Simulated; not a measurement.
# Ni2NdSi2, LDA: a self-consistent calculation at fixed positions

Program: an electronic-structure code (development build), plane waves with its own PAW datasets. The cell is strained, with displaced atoms. It was generated, and needn't be a real material.

## Input

Lengths are in Å, energies in eV and positions fractional. Keys for the starting density, mixing and convergence are left out.

```yaml
crystal:
  lattice:
    - [-0.100106, 3.819274, 0.032315]
    - [3.927476, -0.100106, 0.006014]
    - [1.90651, 1.821026, -4.84063]
  atoms:
    - { symbol: Ni, position: [0.744458, 0.247822, 0.477648], spin: 2, spin_axis: [0.34588, 0.33037, -0.87819] }
    - { symbol: Ni, position: [0.298316, 0.698633, 0.509823], spin: -2, spin_axis: [0.34588, 0.33037, -0.87819] }
    - { symbol: Nd, position: [0.060938, 0.9609, 0.974184], spin: 3, spin_axis: [0.34588, 0.33037, -0.87819] }
    - { symbol: Si, position: [0.363418, 0.326769, 0.265066] }
    - { symbol: Si, position: [0.652192, 0.711033, 0.734642] }
kpoints:
  mp_grid: { grid: [5, 5, 4], shift: [0.0, 0.5, 0.5] }
magnetization:
  noncollinear: true
  spin_orbit: false
scf:
  occupations: { method: cold, width: 0.0144 }
hamiltonian:
  pseudopotentials: { kind: paw }
  xc: lda
basis:
  ecutwfc: 420
```

## Result

- Free energy: -19910.5981 eV per cell, -3982.1196 eV per atom (its zero depends on the PAW datasets)
- Energy extrapolated to zero smearing: -19910.5982 eV per cell
- Valence electrons: 58
- k-points at the start of the run: 50
- Spin: spinor wavefunctions
- Total spin moment of the cell: about (1.1, 1.1, -2.9) μB

Electrons near each atom are the smooth valence density's integral over a sphere (radii in Å: Ni 1.38, Nd 1.40, Si 1.40). The spheres may overlap, only waves up to 11 Å⁻¹ are summed, and the values aren't ionic charges. The spin moments are the program's own, under a smooth weight round each atom that overlaps its neighbours', so an atom can show some of a neighbour's spin and they needn't add up to the total.

| Atom | Electrons | Spin moment (x, y, z), μB |
|---|---|---|
| Ni 1 | 18.39 | 0.01, 0.01, -0.02 |
| Ni 2 | 18.24 | 0.01, 0.01, -0.01 |
| Nd 3 | 11.76 | 0.99, 0.94, -2.51 |
| Si 4 | 3.95 | 0.00, 0.00, -0.01 |
| Si 5 | 4.18 | 0.01, 0.01, -0.02 |

Long-wave Fourier components of the smooth valence density, as its integral over the cell times exp(-iG·r), in electrons:

| h k l | d, Å | Re | Im |
|---|---|---|---|
| 0 0 1 | 4.859 | -22.4 | 0.41 |
| 0 1 0 | 3.643 | 2.25 | 1.41 |
| 0 1 1 | 3.634 | 5.94 | 3.99 |
| 1 0 0 | 3.571 | 0.46 | -2.25 |
| 1 0 1 | 3.531 | 13.2 | -2.39 |
| 1 -1 0 | 2.809 | -17.4 | 4.14 |
| 1 1 1 | 2.667 | -18.6 | -1.99 |
| 0 1 -1 | 2.502 | 12.3 | 1.08 |
| 0 1 2 | 2.494 | 5.91 | 2.90 |
| 1 0 -1 | 2.490 | 6.84 | -2.91 |
| 1 0 2 | 2.450 | -3.26 | 0.19 |
| 1 -1 -1 | 2.442 | 25.9 | -11.3 |
| 0 0 2 | 2.430 | 27.0 | 3.39 |
| 1 -1 1 | 2.422 | 25.0 | -7.89 |

This state isn't known to be the ground state. An open f shell has many self-consistent states, and a run often ends in a higher one.
